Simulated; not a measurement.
# Na2Ga2Te4, PBE: a self-consistent calculation at fixed positions

Program: an electronic-structure code (development build), plane waves with its own PAW datasets. The cell is a known structure type with other elements put in, at an estimated volume. It was generated, and needn't be a real material.

## Input

Lengths are in Å, energies in eV and positions fractional. Keys for the starting density, mixing and convergence are left out.

```yaml
crystal:
  lattice:
    - [-4.111077, 4.111077, 3.587939]
    - [4.111077, -4.111077, 3.587939]
    - [4.111077, 4.111077, -3.587939]
  atoms:
    - { symbol: Na, position: [0.25, 0.25, 0.0] }
    - { symbol: Na, position: [0.75, 0.75, 0.0] }
    - { symbol: Ga, position: [0.75, 0.25, 0.5] }
    - { symbol: Ga, position: [0.25, 0.75, 0.5] }
    - { symbol: Te, position: [0.68, 0.18, 0.86] }
    - { symbol: Te, position: [0.18, 0.32, 0.5] }
    - { symbol: Te, position: [0.32, 0.82, 0.14] }
    - { symbol: Te, position: [0.82, 0.68, 0.5] }
kpoints:
  mp_grid: { grid: [4, 4, 3], shift: [0.0, 0.0, 0.0] }
magnetization:
  spin_polarized: false
scf:
  occupations: { method: fermi_dirac }
  lower_state_search: "off"
hamiltonian:
  pseudopotentials: { kind: paw }
  xc: pbe
basis:
  ecutwfc: 420
```

## Result

- Free energy: -38463.2366 eV per cell, -4807.9046 eV per atom (its zero depends on the PAW datasets)
- Energy extrapolated to zero smearing: -38463.2304 eV per cell
- Valence electrons: 108
- k-points at the start of the run: 17
- Spin: not polarised

Electrons near each atom are the smooth valence density's integral over a sphere (radii in Å: Na 1.40, Ga 1.40, Te 1.40). The spheres may overlap, only waves up to 11 Å⁻¹ are summed, and the values aren't ionic charges.

| Atom | Electrons |
|---|---|
| Na 1 | 8.16 |
| Na 2 | 8.16 |
| Ga 3 | 11.82 |
| Ga 4 | 11.82 |
| Te 5 | 14.09 |
| Te 6 | 14.09 |
| Te 7 | 14.09 |
| Te 8 | 14.09 |

Long-wave Fourier components of the smooth valence density, as its integral over the cell times exp(-iG·r), in electrons:

| h k l | d, Å | Re | Im |
|---|---|---|---|
| 0 0 1 | 5.814 | -16.9 | 0.00 |
| 1 -1 0 | 5.814 | -16.9 | 0.00 |
| 1 -1 1 | 4.111 | 5.56 | 0.00 |
| 1 -1 -1 | 4.111 | 5.56 | 0.00 |
| 1 1 -1 | 3.588 | 9.74 | 0.00 |
| 0 1 1 | 3.272 | 28.2 | 0.00 |
| 0 1 -2 | 3.272 | -28.2 | 0.00 |
| 1 0 1 | 3.272 | -28.2 | 0.00 |
| 1 0 -2 | 3.272 | 28.2 | 0.00 |
| 1 -2 0 | 3.272 | -28.2 | 0.00 |
| 1 -2 1 | 3.272 | 28.2 | 0.00 |
| 2 -1 0 | 3.272 | 28.2 | 0.00 |
| 2 -1 -1 | 3.272 | -28.2 | 0.00 |
| 0 2 -1 | 3.053 | -1.99 | 0.00 |

This state isn't known to be the ground state.
